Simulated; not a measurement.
# Si2Cu2Pr2, PBE +U: a self-consistent calculation at fixed positions

Program: an electronic-structure code (development build), plane waves with its own PAW datasets. The cell is strained, with displaced atoms. It was generated, and needn't be a real material.

## Input

Lengths are in Å, energies in eV and positions fractional. Keys for the starting density, mixing and convergence are left out.

```yaml
crystal:
  lattice:
    - [4.237907, -0.106086, -0.027698]
    - [-2.210827, 3.51034, 0.153876]
    - [-0.05188, 0.302851, 7.548106]
  atoms:
    - { symbol: Si, position: [0.336191, 0.676673, 0.747499], spin: 0.0 }
    - { symbol: Si, position: [0.703828, 0.34425, 0.250689], spin: 0.0 }
    - { symbol: Cu, position: [0.3187, 0.645428, 0.242069], spin: 1.0 }
    - { symbol: Cu, position: [0.665056, 0.337515, 0.742365], spin: 1.0 }
    - { symbol: Pr, position: [0.992355, 0.99901, 0.020389], spin: 2.0 }
    - { symbol: Pr, position: [0.022603, 0.028648, 0.487668], spin: 2.0 }
kpoints:
  mp_grid: { grid: [5, 5, 3], shift: [0.0, 0.0, 0.0] }
magnetization:
  spin_polarized: true
scf:
  occupations: { method: fermi_dirac }
hamiltonian:
  pseudopotentials: { kind: paw }
  xc: pbe
  hubbard:
    projectors: all-electron-ortho-atomic
    sites:
      - { species: Cu, l: d, u: 3.18, j: 0.85 }
      - { species: Pr, l: f, u: 4.52, j: 0.48 }
basis:
  ecutwfc: 420
```

## Result

- Free energy: -28392.0697 eV per cell, -4732.0116 eV per atom (its zero depends on the PAW datasets)
- Energy extrapolated to zero smearing: -28392.0268 eV per cell
- Valence electrons: 72
- k-points at the start of the run: 38
- Spin: collinear
- Total spin moment of the cell: about 4.2 μB

Electrons near each atom are the smooth valence density's integral over a sphere (radii in Å: Si 1.40, Cu 1.40, Pr 1.40). The spheres may overlap, only waves up to 11 Å⁻¹ are summed, and the values aren't ionic charges. The spin moments are the program's own, from other spheres that don't overlap.

| Atom | Electrons | Spin moment, μB |
|---|---|---|
| Si 1 | 3.52 | -0.02 |
| Si 2 | 3.77 | -0.02 |
| Cu 3 | 19.01 | 0.00 |
| Cu 4 | 18.82 | 0.00 |
| Pr 5 | 10.52 | 1.97 |
| Pr 6 | 10.51 | 1.97 |

Long-wave Fourier components of the smooth valence density, as the integral over the cell of the density times exp(-iG·r), in electrons:

| h k l | d, Å | Re | Im |
|---|---|---|---|
| 0 0 1 | 7.529 | -0.09 | -2.27 |
| 0 0 2 | 3.765 | -21.0 | -3.90 |
| 1 -1 0 | 3.692 | -2.48 | 0.73 |
| 1 0 0 | 3.528 | -2.09 | -1.19 |
| 0 1 0 | 3.446 | -5.83 | -2.03 |
| 1 -1 -1 | 3.385 | -24.7 | 2.59 |
| 1 -1 1 | 3.249 | 24.5 | 0.11 |
| 1 0 1 | 3.235 | -24.0 | -3.10 |
| 0 1 1 | 3.232 | 22.2 | 2.58 |
| 1 0 -1 | 3.156 | 24.1 | 2.74 |
| 0 1 -1 | 3.042 | -22.0 | 1.93 |
| 1 -1 -2 | 2.707 | 22.9 | -0.50 |
| 0 1 2 | 2.650 | 25.2 | 1.12 |
| 1 0 2 | 2.617 | 21.8 | 0.91 |

This state isn't known to be the ground state. An open f shell has many self-consistent states, and a run often ends in a higher one.
